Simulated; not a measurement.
# Ta, r2SCAN: a self-consistent calculation at fixed positions

Program: an electronic-structure code (development build), plane waves with its own PAW datasets. The system is an isolated atom, molecule or cluster in a periodic box.

## Input

Lengths are in Å, energies in eV and positions fractional. Keys for the starting density, mixing and convergence are left out.

```yaml
crystal:
  lattice:
    - [10.844943, 0.0, 0.0]
    - [0.0, 10.25681, 0.0]
    - [0.0, 0.0, 10.481773]
  atoms:
    - { symbol: Ta, position: [0.5, 0.5, 0.5], spin: 3.0 }
kpoints:
  mp_grid: { grid: [1, 1, 1], shift: [0.0, 0.0, 0.0] }
magnetization:
  spin_polarized: true
scf:
  occupations: { method: methfessel_paxton, width: 0.0305 }
hamiltonian:
  pseudopotentials: { kind: paw }
  xc: r2scan
basis:
  ecutwfc: 500
```

## Result

- Free energy: -9936.3670 eV per cell, -9936.3670 eV per atom (its zero depends on the PAW datasets)
- Energy extrapolated to zero smearing: -9936.3670 eV per cell
- Valence electrons: 13
- k-points at the start of the run: 1 (the crystal's symmetry wasn't imposed)
- Spin: collinear
- Total spin moment of the cell: about 3.0 μB

Electrons near each atom are the smooth valence density's integral over a sphere (radii in Å: Ta 1.40). The spheres may overlap, only waves up to 11 Å⁻¹ are summed, and the values aren't ionic charges. The spin moments are the program's own, from other spheres that don't overlap.

| Atom | Electrons | Spin moment, μB |
|---|---|---|
| Ta 1 | 10.73 | 3.00 |

Long-wave Fourier components of the smooth valence density, as its integral over the cell times exp(-iG·r), in electrons:

| h k l | d, Å | Re | Im |
|---|---|---|---|
| 1 0 0 | 10.845 | -12.1 | 0.00 |
| 0 0 1 | 10.482 | -12.1 | 0.00 |
| 0 1 0 | 10.257 | -12.1 | 0.00 |
| 1 0 1 | 7.537 | 11.3 | 0.00 |
| 1 0 -1 | 7.537 | 11.3 | 0.00 |
| 1 1 0 | 7.452 | 11.3 | 0.00 |
| 1 -1 0 | 7.452 | 11.3 | 0.00 |
| 0 1 1 | 7.331 | 11.3 | 0.00 |
| 0 1 -1 | 7.331 | 11.3 | 0.00 |
| 1 1 1 | 6.074 | -10.6 | 0.00 |
| 1 1 -1 | 6.074 | -10.6 | 0.00 |
| 1 -1 1 | 6.074 | -10.6 | 0.00 |
| 1 -1 -1 | 6.074 | -10.6 | 0.00 |
| 2 0 0 | 5.423 | 10.1 | 0.00 |

This state isn't known to be the ground state.
